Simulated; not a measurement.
# TiS2Li, B3LYP: a self-consistent calculation at fixed positions

Program: an electronic-structure code (development build), plane waves with its own PAW datasets. The cell is strained, with displaced atoms. It was generated, and needn't be a real material.

## Input

Lengths are in Å, energies in eV and positions fractional. Keys for the starting density, mixing and convergence are left out.

```yaml
crystal:
  lattice:
    - [1.668289, 2.819145, -0.060086]
    - [-1.765782, 2.875432, -0.003081]
    - [-0.101979, -0.065241, 6.360195]
  atoms:
    - { symbol: Ti, position: [0.953328, 0.995175, 0.994063], spin: 1.0 }
    - { symbol: S, position: [0.359423, 0.354319, 0.236415] }
    - { symbol: S, position: [0.651324, 0.676372, 0.762852] }
    - { symbol: Li, position: [0.016772, 0.97874, 0.493323] }
kpoints:
  mp_grid: { grid: [6, 6, 3], shift: [0, 0, 0] }
magnetization:
  spin_polarized: true
scf:
  occupations: { method: fermi_dirac, width: 0.0123 }
hamiltonian:
  pseudopotentials: { kind: paw }
  xc: b3lyp
basis:
  ecutwfc: 420
```

## Result

- Free energy: -4529.7941 eV per cell, -1132.4485 eV per atom (its zero depends on the PAW datasets)
- Energy extrapolated to zero smearing: -4529.7941 eV per cell
- Valence electrons: 27
- k-points at the start of the run: 56
- Spin: collinear
- Total spin moment of the cell: about 1.0 μB

Electrons near each atom are the smooth valence density's integral over a sphere (radii in Å: Ti 1.40, S 1.32, Li 1.40). The spheres may overlap, only waves up to 11 Å⁻¹ are summed, and the values aren't ionic charges. The spin moments are the program's own, from other spheres that don't overlap.

| Atom | Electrons | Spin moment, μB |
|---|---|---|
| Ti 1 | 11.11 | 0.69 |
| S 2 | 5.55 | 0.01 |
| S 3 | 5.59 | 0.01 |
| Li 4 | 2.82 | 0.00 |

Long-wave Fourier components of the smooth valence density, as its integral over the cell times exp(-iG·r), in electrons:

| h k l | d, Å | Re | Im |
|---|---|---|---|
| 0 0 1 | 6.356 | 8.72 | 0.27 |
| 0 0 2 | 3.178 | 3.51 | 0.71 |
| 0 1 0 | 2.984 | 6.28 | 0.76 |
| 1 0 0 | 2.895 | 5.50 | 1.99 |
| 1 1 0 | 2.846 | 6.74 | 2.54 |
| 0 1 1 | 2.719 | 0.96 | 0.53 |
| 0 1 -1 | 2.683 | 8.39 | -0.56 |
| 1 0 -1 | 2.675 | 7.90 | 1.83 |
| 1 1 -1 | 2.619 | 0.57 | 2.42 |
| 1 0 1 | 2.597 | 0.97 | 2.33 |
| 1 1 1 | 2.576 | 7.82 | 1.67 |
| 0 1 2 | 2.194 | 7.68 | 0.82 |
| 1 0 -2 | 2.183 | 8.53 | 0.76 |
| 0 1 -2 | 2.157 | 8.34 | -0.33 |

This state isn't known to be the ground state. A hybrid can settle in a wrong state on a partly filled d or f shell, so these values are doubtful.
